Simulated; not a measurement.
# PrCd, a composed functional: a self-consistent calculation at fixed positions

Program: an electronic-structure code (development build), plane waves with its own PAW datasets. The cell is a known structure type with other elements put in, at an estimated volume. It was generated, and needn't be a real material.

## Input

Lengths are in Å, energies in eV and positions fractional. Keys for the starting density, mixing and convergence are left out.

```yaml
crystal:
  lattice:
    - [3.691986, 0.0, 0.0]
    - [0.0, 3.691986, 0.0]
    - [0.0, 0.0, 3.691986]
  atoms:
    - { symbol: Pr, position: [0.0, 0.0, 0.0], spin: 2.0 }
    - { symbol: Cd, position: [0.5, 0.5, 0.5] }
kpoints:
  mp_grid: { grid: [3, 3, 3], shift: [0, 0, 0] }
magnetization:
  spin_polarized: true
scf:
  occupations: { method: fermi_dirac }
hamiltonian:
  pseudopotentials: { kind: paw }
  xc:
    exchange: pbe
    correlation: pbe
    exx: { coeff: 0.322, omega: 0.141 }
basis:
  ecutwfc: 420
```

## Result

The hybrid ran on the mesh above. Its free energy and density were then corrected to a 5×5×5 mesh, by adding the change that a PBE run showed between the two meshes.

- Free energy: -15198.5187 eV per cell, -7599.2593 eV per atom (its zero depends on the PAW datasets)
- Valence electrons: 33
- Spin: collinear
- Total spin moment of the cell: about 2.7 μB

Electrons near each atom are the smooth valence density's integral over a sphere (radii in Å: Pr 1.40, Cd 1.40). The spheres may overlap, only waves up to 11 Å⁻¹ are summed, and the values aren't ionic charges. The spin moments are the program's own, from other spheres that don't overlap.

| Atom | Electrons | Spin moment, μB |
|---|---|---|
| Pr 1 | 10.43 | 2.19 |
| Cd 2 | 18.92 | 0.02 |

Long-wave Fourier components of the smooth valence density, as its integral over the cell times exp(-iG·r), in electrons:

| h k l | d, Å | Re | Im |
|---|---|---|---|
| 0 0 1 | 3.692 | -8.09 | 0.00 |
| 0 1 0 | 3.692 | -8.08 | 0.00 |
| 1 0 0 | 3.692 | -8.08 | 0.00 |
| 0 1 1 | 2.611 | 16.5 | 0.00 |
| 0 1 -1 | 2.611 | 16.5 | 0.00 |
| 1 0 1 | 2.611 | 16.5 | 0.00 |
| 1 0 -1 | 2.611 | 16.5 | 0.00 |
| 1 1 0 | 2.611 | 16.5 | 0.00 |
| 1 -1 0 | 2.611 | 16.5 | 0.00 |
| 1 1 1 | 2.132 | -6.97 | 0.00 |
| 1 1 -1 | 2.132 | -6.97 | 0.00 |
| 1 -1 1 | 2.132 | -6.97 | 0.00 |
| 1 -1 -1 | 2.132 | -6.97 | 0.00 |
| 0 0 2 | 1.846 | 10.2 | 0.00 |

This state isn't known to be the ground state. An open f shell has many self-consistent states, and a run often ends in a higher one.
